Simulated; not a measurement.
# Sb4Pd2Nd2, PBE: a self-consistent calculation at fixed positions

Program: an electronic-structure code (development build), plane waves with its own PAW datasets. The cell is strained, with displaced atoms. It was generated, and needn't be a real material.

## Input

Lengths are in Å, energies in eV and positions fractional. Keys for the starting density, mixing and convergence are left out.

```yaml
crystal:
  lattice:
    - [4.607975, -0.031184, -0.131483]
    - [-0.031184, 4.608163, 0.077358]
    - [-0.287347, 0.169061, 9.621677]
  atoms:
    - { symbol: Sb, position: [0.75713, 0.234384, 0.505218] }
    - { symbol: Sb, position: [0.248414, 0.75309, 0.498648] }
    - { symbol: Pd, position: [0.750461, 0.238865, 0.000956] }
    - { symbol: Pd, position: [0.247746, 0.759883, 0.002085] }
    - { symbol: Nd, position: [0.260152, 0.244863, 0.254165] }
    - { symbol: Nd, position: [0.765348, 0.762898, 0.751117] }
    - { symbol: Sb, position: [0.264403, 0.270002, 0.654235] }
    - { symbol: Sb, position: [0.74447, 0.749691, 0.337809] }
kpoints:
  mp_grid: { grid: [4, 4, 2], shift: [0.5, 0.5, 0.5] }
magnetization:
  spin_polarized: true
scf:
  occupations: { method: fermi_dirac }
hamiltonian:
  pseudopotentials: { kind: paw }
  xc: pbe
basis:
  ecutwfc: 420
```

## Result

- Free energy: -54543.2789 eV per cell, -6817.9099 eV per atom (its zero depends on the PAW datasets)
- Energy extrapolated to zero smearing: -54543.0804 eV per cell
- Valence electrons: 124
- k-points at the start of the run: 16
- Spin: collinear
- Total spin moment of the cell: about 7.2 μB

Electrons near each atom are the smooth valence density's integral over a sphere (radii in Å: Sb 1.40, Pd 1.40, Nd 1.40). The spheres may overlap, only waves up to 11 Å⁻¹ are summed, and the values aren't ionic charges. The spin moments are the program's own, from other spheres that don't overlap.

| Atom | Electrons | Spin moment, μB |
|---|---|---|
| Sb 1 | 13.45 | 0.00 |
| Sb 2 | 13.45 | 0.00 |
| Pd 3 | 16.98 | -0.04 |
| Pd 4 | 16.98 | -0.05 |
| Nd 5 | 11.58 | 3.41 |
| Nd 6 | 11.57 | 3.41 |
| Sb 7 | 13.36 | 0.00 |
| Sb 8 | 13.29 | 0.00 |

Long-wave Fourier components of the smooth valence density, as its integral over the cell times exp(-iG·r), in electrons:

| h k l | d, Å | Re | Im |
|---|---|---|---|
| 0 0 1 | 9.605 | -9.22 | -0.37 |
| 0 0 2 | 4.803 | 24.4 | -0.96 |
| 0 1 0 | 4.606 | 2.97 | 0.13 |
| 1 0 0 | 4.602 | -0.26 | 0.02 |
| 1 0 -1 | 4.247 | 0.67 | -0.24 |
| 0 1 1 | 4.209 | 2.25 | 0.00 |
| 0 1 -1 | 4.099 | 0.35 | 1.32 |
| 1 0 1 | 4.059 | 0.44 | 1.70 |
| 1 0 -2 | 3.423 | 17.7 | -1.37 |
| 0 1 2 | 3.382 | -15.4 | 0.20 |
| 1 -1 0 | 3.275 | -10.1 | 0.86 |
| 0 1 -2 | 3.269 | 19.8 | -1.83 |
| 1 1 0 | 3.236 | 10.6 | 3.85 |
| 1 0 2 | 3.230 | -15.1 | -0.46 |

This state isn't known to be the ground state. An open f shell has many self-consistent states, and a run often ends in a higher one.
